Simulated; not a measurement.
# Ru3LuB2, a composed functional: a self-consistent calculation at fixed positions

Program: an electronic-structure code (development build), plane waves with its own PAW datasets. The cell matches entry 4331427 of the Crystallography Open Database, at 0.972 times its volume per atom.

## Input

Lengths are in Å, energies in eV and positions fractional. Keys for the starting density, mixing and convergence are left out.

```yaml
crystal:
  lattice:
    - [2.693947, 4.66605, 0.0]
    - [-2.693947, 4.66605, 0.0]
    - [0.0, 0.0, 2.987661]
  atoms:
    - { symbol: Ru, position: [0.5, 0.5, 0.5] }
    - { symbol: Ru, position: [0.5, 0.0, 0.5] }
    - { symbol: Ru, position: [0.0, 0.5, 0.5] }
    - { symbol: Lu, position: [0.0, 0.0, 0.0] }
    - { symbol: B, position: [0.3333, 0.3334, 0.0] }
    - { symbol: B, position: [0.6666, 0.6667, 0.0] }
kpoints:
  mp_grid: { grid: [2, 2, 4], shift: [0, 0, 0] }
magnetization:
  spin_polarized: false
scf:
  occupations: { method: fermi_dirac, width: 0.0757 }
hamiltonian:
  pseudopotentials: { kind: paw }
  xc: { preset: r2scan0, exx: 0.315 }
basis:
  ecutwfc: 500
```

## Result

The hybrid ran on the mesh above. Its free energy and density were then corrected to a 4×4×6 mesh, by adding the change that an r2SCAN run showed between the two meshes.

- Free energy: -32720.6466 eV per cell, -5453.4411 eV per atom (its zero depends on the PAW datasets)
- Valence electrons: 79
- k-points at the start of the run: 9
- Spin: not polarised

Electrons near each atom are the smooth valence density's integral over a sphere (radii in Å: Ru 1.40, Lu 1.40, B 1.15). The spheres may overlap, only waves up to 11 Å⁻¹ are summed, and the values aren't ionic charges.

| Atom | Electrons |
|---|---|
| Ru 1 | 15.72 |
| Ru 2 | 15.72 |
| Ru 3 | 15.72 |
| Lu 4 | 22.87 |
| B 5 | 3.26 |
| B 6 | 3.26 |

Long-wave Fourier components of the smooth valence density, as its integral over the cell times exp(-iG·r), in electrons:

| h k l | d, Å | Re | Im |
|---|---|---|---|
| 0 1 0 | 4.666 | 5.82 | 0.00 |
| 1 0 0 | 4.666 | 5.82 | 0.00 |
| 1 1 0 | 4.666 | 5.82 | 0.00 |
| 0 0 1 | 2.988 | -9.02 | 0.00 |
| 1 -1 0 | 2.694 | 9.39 | 0.00 |
| 1 2 0 | 2.694 | 9.39 | 0.00 |
| 2 1 0 | 2.694 | 9.39 | 0.00 |
| 0 1 1 | 2.516 | 22.3 | 0.00 |
| 0 1 -1 | 2.516 | 22.3 | 0.00 |
| 1 0 1 | 2.516 | 22.3 | 0.00 |
| 1 0 -1 | 2.516 | 22.3 | 0.00 |
| 1 1 1 | 2.516 | 22.3 | 0.00 |
| 1 1 -1 | 2.516 | 22.3 | 0.00 |
| 0 2 0 | 2.333 | 35.3 | 0.00 |

This state isn't known to be the ground state.
